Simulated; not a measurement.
# CaCuF3, a composed functional: a self-consistent calculation at fixed positions

Program: an electronic-structure code (development build), plane waves with its own PAW datasets. The cell is a known structure type with other elements put in, at an estimated volume. It was generated, and needn't be a real material.

## Input

Lengths are in Å, energies in eV and positions fractional. Keys for the starting density, mixing and convergence are left out.

```yaml
crystal:
  lattice:
    - [2.74355378, 2.77667076, 0.0]
    - [2.74355378, -2.77667076, 0.0]
    - [0.0, 0.0, -3.9088657]
  atoms:
    - { symbol: Ca, position: [0.5, 0.5, 0.0] }
    - { symbol: Cu, position: [0.0, 0.0, 0.5], spin: 1.0 }
    - { symbol: F, position: [0.0, 0.0, 0.0] }
    - { symbol: F, position: [0.5, 0.0, 0.5] }
    - { symbol: F, position: [0.0, 0.5, 0.5] }
kpoints:
  mp_grid: { grid: [3, 3, 3], shift: [0, 0, 0] }
magnetization:
  spin_polarized: true
scf:
  occupations: { method: cold, width: 0.0239 }
hamiltonian:
  pseudopotentials: { kind: paw }
  xc:
    exchange: pbe
    correlation: pbe
    exx: { coeff: 0.417, omega: 0.224 }
basis:
  ecutwfc: 420
```

## Result

The hybrid ran on the mesh above. Its free energy and density were then corrected to a 5×5×5 mesh, by adding the change that a PBE run showed between the two meshes.

- Free energy: -10868.9965 eV per cell, -2173.7993 eV per atom (its zero depends on the PAW datasets)
- Valence electrons: 50
- k-points at the start of the run: 8
- Spin: collinear, with every site's spin moment under 0.01 μB

Electrons near each atom are the smooth valence density's integral over a sphere (radii in Å: Ca 1.40, Cu 1.40, F 0.96). The spheres may overlap, only waves up to 11 Å⁻¹ are summed, and the values aren't ionic charges.

| Atom | Electrons |
|---|---|
| Ca 1 | 8.12 |
| Cu 2 | 19.69 |
| F 3 | 6.82 |
| F 4 | 6.82 |
| F 5 | 6.82 |

Long-wave Fourier components of the smooth valence density, as its integral over the cell times exp(-iG·r), in electrons:

| h k l | d, Å | Re | Im |
|---|---|---|---|
| 0 0 1 | 3.909 | -15.8 | 0.00 |
| 0 1 0 | 3.903 | 15.8 | 0.00 |
| 1 0 0 | 3.903 | 15.8 | 0.00 |
| 1 -1 0 | 2.777 | 14.2 | 0.00 |
| 0 1 1 | 2.762 | -14.1 | 0.00 |
| 0 1 -1 | 2.762 | -14.1 | 0.00 |
| 1 0 1 | 2.762 | -14.1 | 0.00 |
| 1 0 -1 | 2.762 | -14.1 | 0.00 |
| 1 1 0 | 2.744 | 14.1 | 0.00 |
| 1 -1 1 | 2.264 | 5.19 | 0.00 |
| 1 -1 -1 | 2.264 | 5.19 | 0.00 |
| 1 1 1 | 2.246 | 5.11 | 0.00 |
| 1 1 -1 | 2.246 | 5.11 | 0.00 |
| 0 0 2 | 1.954 | 26.6 | 0.00 |

This state isn't known to be the ground state.
